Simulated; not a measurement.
# Ag2Ca2Si2, r2SCAN: a self-consistent calculation at fixed positions

Program: an electronic-structure code (development build), plane waves with its own PAW datasets. The cell is a known structure type with other elements put in, then strained and with its atoms displaced. It was generated, and needn't be a real material.

## Input

Lengths are in Å, energies in eV and positions fractional. Keys for the starting density, mixing and convergence are left out.

```yaml
crystal:
  lattice:
    - [4.586306, 0.054565, 0.055656]
    - [0.054565, 4.343753, -0.144802]
    - [0.095013, -0.2472, 7.574627]
  atoms:
    - { symbol: Ag, position: [0.985299, 0.984308, 0.99411] }
    - { symbol: Ag, position: [0.511732, 0.526554, 0.991539] }
    - { symbol: Ca, position: [0.502903, 0.01649, 0.649953] }
    - { symbol: Ca, position: [0.993167, 0.495248, 0.335954] }
    - { symbol: Si, position: [0.466048, 0.009876, 0.209028] }
    - { symbol: Si, position: [0.003483, 0.47327, 0.783675] }
kpoints:
  mp_grid: { grid: [4, 4, 3], shift: [0.5, 0.5, 0.5] }
magnetization:
  spin_polarized: false
scf:
  occupations: { method: fermi_dirac }
  lower_state_search: "off"
hamiltonian:
  pseudopotentials: { kind: paw }
  xc: r2scan
basis:
  ecutwfc: 500
```

## Result

- Free energy: -20130.5365 eV per cell, -3355.0894 eV per atom (its zero depends on the PAW datasets)
- Energy extrapolated to zero smearing: -20130.4830 eV per cell
- Valence electrons: 66
- k-points at the start of the run: 24
- Spin: not polarised

Electrons near each atom are the smooth valence density's integral over a sphere (radii in Å: Ag 1.40, Ca 1.40, Si 1.40). The spheres may overlap, only waves up to 11 Å⁻¹ are summed, and the values aren't ionic charges.

| Atom | Electrons |
|---|---|
| Ag 1 | 18.08 |
| Ag 2 | 18.08 |
| Ca 3 | 8.32 |
| Ca 4 | 8.32 |
| Si 5 | 3.07 |
| Si 6 | 3.08 |

Long-wave Fourier components of the smooth valence density, as its integral over the cell times exp(-iG·r), in electrons:

| h k l | d, Å | Re | Im |
|---|---|---|---|
| 0 0 1 | 7.560 | 27.2 | 1.20 |
| 1 0 0 | 4.584 | 0.02 | 2.48 |
| 0 1 0 | 4.336 | 0.14 | 2.55 |
| 1 0 1 | 3.966 | 0.08 | -5.56 |
| 1 0 -1 | 3.876 | 0.72 | 9.83 |
| 0 1 -1 | 3.874 | -0.65 | -2.82 |
| 0 0 2 | 3.780 | 20.4 | 2.01 |
| 0 1 1 | 3.658 | 0.14 | 11.4 |
| 1 1 0 | 3.191 | 11.6 | -0.75 |
| 1 -1 0 | 3.110 | 12.2 | 0.47 |
| 1 1 -1 | 2.973 | 31.0 | -2.24 |
| 1 0 2 | 2.954 | -1.30 | 12.5 |
| 0 1 -2 | 2.948 | 1.75 | 14.9 |
| 1 -1 1 | 2.945 | 30.3 | 2.74 |

This state isn't known to be the ground state.
